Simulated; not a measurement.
# Ta2O7K2Sr, a composed functional: a self-consistent calculation at fixed positions

Program: an electronic-structure code (development build), plane waves with its own PAW datasets. The cell is strained, with displaced atoms. It was generated, and needn't be a real material.

## Input

Lengths are in Å, energies in eV and positions fractional. Keys for the starting density, mixing and convergence are left out.

```yaml
crystal:
  lattice:
    - [0.001639, 4.040148, -2.8e-05]
    - [4.092359, 0.001639, -0.015807]
    - [2.090197, 2.020969, -11.042191]
  atoms:
    - { symbol: Ta, position: [0.413862, 0.410885, 0.187029] }
    - { symbol: Ta, position: [0.606119, 0.601096, 0.810529] }
    - { symbol: O, position: [0.689598, 0.664838, 0.644928] }
    - { symbol: O, position: [0.320817, 0.339581, 0.35843] }
    - { symbol: O, position: [0.498256, 0.507057, 0.995405] }
    - { symbol: O, position: [0.093758, 0.61043, 0.826717] }
    - { symbol: O, position: [0.598819, 0.094149, 0.826151] }
    - { symbol: O, position: [0.910044, 0.418145, 0.170694] }
    - { symbol: O, position: [0.430509, 0.921034, 0.172579] }
    - { symbol: K, position: [0.186411, 0.179874, 0.614234] }
    - { symbol: K, position: [0.804349, 0.818508, 0.380927] }
    - { symbol: Sr, position: [0.009925, 0.997772, 0.999541] }
kpoints:
  mp_grid: { grid: [5, 5, 2], shift: [0.0, 0.0, 0.5] }
magnetization:
  spin_polarized: false
scf:
  occupations: { method: fermi_dirac }
  lower_state_search: "off"
hamiltonian:
  pseudopotentials: { kind: paw }
  xc: { exchange: r2scan, correlation: pbe }
basis:
  ecutwfc: 500
```

## Result

- Free energy: -30522.3323 eV per cell, -2543.5277 eV per atom (its zero depends on the PAW datasets)
- Energy extrapolated to zero smearing: -30522.3323 eV per cell
- Valence electrons: 96
- k-points at the start of the run: 25
- Spin: not polarised

Electrons near each atom are the smooth valence density's integral over a sphere (radii in Å: Ta 1.40, O 0.95, K 1.40, Sr 1.40). The spheres may overlap, only waves up to 11 Å⁻¹ are summed, and the values aren't ionic charges.

| Atom | Electrons |
|---|---|
| Ta 1 | 11.63 |
| Ta 2 | 11.83 |
| O 3 | 5.78 |
| O 4 | 5.73 |
| O 5 | 5.81 |
| O 6 | 5.81 |
| O 7 | 5.79 |
| O 8 | 5.81 |
| O 9 | 5.79 |
| K 10 | 7.85 |
| K 11 | 7.85 |
| Sr 12 | 8.00 |

Long-wave Fourier components of the smooth valence density, as the integral over the cell of the density times exp(-iG·r), in electrons:

| h k l | d, Å | Re | Im |
|---|---|---|---|
| 0 0 1 | 11.034 | 15.4 | 0.25 |
| 0 0 2 | 5.517 | -15.0 | 0.13 |
| 0 1 1 | 4.029 | -13.3 | 1.13 |
| 0 1 0 | 4.018 | -12.7 | 1.30 |
| 1 0 1 | 3.974 | -13.2 | 1.36 |
| 1 0 0 | 3.974 | -12.7 | 1.43 |
| 0 0 3 | 3.678 | -7.20 | -0.18 |
| 0 1 2 | 3.588 | 2.39 | -0.69 |
| 0 1 -1 | 3.564 | 3.58 | 0.29 |
| 1 0 2 | 3.541 | 3.65 | -2.01 |
| 1 0 -1 | 3.541 | 2.72 | -0.88 |
| 0 1 3 | 3.013 | 14.5 | 0.36 |
| 0 1 -2 | 2.989 | 15.6 | -0.88 |
| 1 0 3 | 2.980 | 15.5 | -0.81 |

This state isn't known to be the ground state.
